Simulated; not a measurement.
# Ge2YbAu2, a composed functional: a self-consistent calculation at fixed positions

Program: an electronic-structure code (development build), plane waves with its own PAW datasets. The cell is a known structure type with other elements put in, at an estimated volume. It was generated, and needn't be a real material.

## Input

Lengths are in Å, energies in eV and positions fractional. Keys for the starting density, mixing and convergence are left out.

```yaml
crystal:
  lattice:
    - [0.0, 4.22492042, 0.0]
    - [4.22492042, 0.0, 0.0]
    - [2.11246021, 2.11246021, -4.86956403]
  atoms:
    - { symbol: Ge, position: [0.375, 0.375, 0.25] }
    - { symbol: Ge, position: [0.625, 0.625, 0.75] }
    - { symbol: Yb, position: [0.0, 0.0, 0.0] }
    - { symbol: Au, position: [0.75, 0.25, 0.5] }
    - { symbol: Au, position: [0.25, 0.75, 0.5] }
kpoints:
  mp_grid: { grid: [5, 5, 4], shift: [0.5, 0.5, 0.0] }
magnetization:
  spin_polarized: false
scf:
  occupations: { method: fermi_dirac }
  lower_state_search: "off"
hamiltonian:
  pseudopotentials: { kind: paw }
  xc: { exchange: { slater: 0.72, rpbe: 0.28 }, correlation: lda }
basis:
  ecutwfc: 420
```

## Result

- Free energy: -48101.7685 eV per cell, -9620.3537 eV per atom (its zero depends on the PAW datasets)
- Energy extrapolated to zero smearing: -48101.7299 eV per cell
- Valence electrons: 90
- k-points at the start of the run: 33
- Spin: not polarised

Electrons near each atom are the smooth valence density's integral over a sphere (radii in Å: Ge 1.40, Yb 1.40, Au 1.40). The spheres may overlap, only waves up to 11 Å⁻¹ are summed, and the values aren't ionic charges.

| Atom | Electrons |
|---|---|
| Ge 1 | 13.60 |
| Ge 2 | 13.60 |
| Yb 3 | 22.12 |
| Au 4 | 18.35 |
| Au 5 | 18.35 |

Long-wave Fourier components of the smooth valence density, as its integral over the cell times exp(-iG·r), in electrons:

| h k l | d, Å | Re | Im |
|---|---|---|---|
| 0 0 1 | 4.870 | -10.9 | 0.00 |
| 0 1 0 | 3.876 | 3.15 | 0.00 |
| 0 1 1 | 3.876 | 3.15 | 0.00 |
| 1 0 0 | 3.876 | 3.15 | 0.00 |
| 1 0 1 | 3.876 | 3.15 | 0.00 |
| 1 1 1 | 2.987 | 12.4 | 0.00 |
| 1 -1 0 | 2.987 | 12.4 | 0.00 |
| 0 1 2 | 2.574 | 27.3 | 0.00 |
| 0 1 -1 | 2.574 | 27.3 | 0.00 |
| 1 0 2 | 2.574 | 27.3 | 0.00 |
| 1 0 -1 | 2.574 | 27.3 | 0.00 |
| 1 1 0 | 2.546 | 34.6 | 0.00 |
| 1 1 2 | 2.546 | 34.6 | 0.00 |
| 1 -1 1 | 2.546 | 34.6 | 0.00 |

This state isn't known to be the ground state.
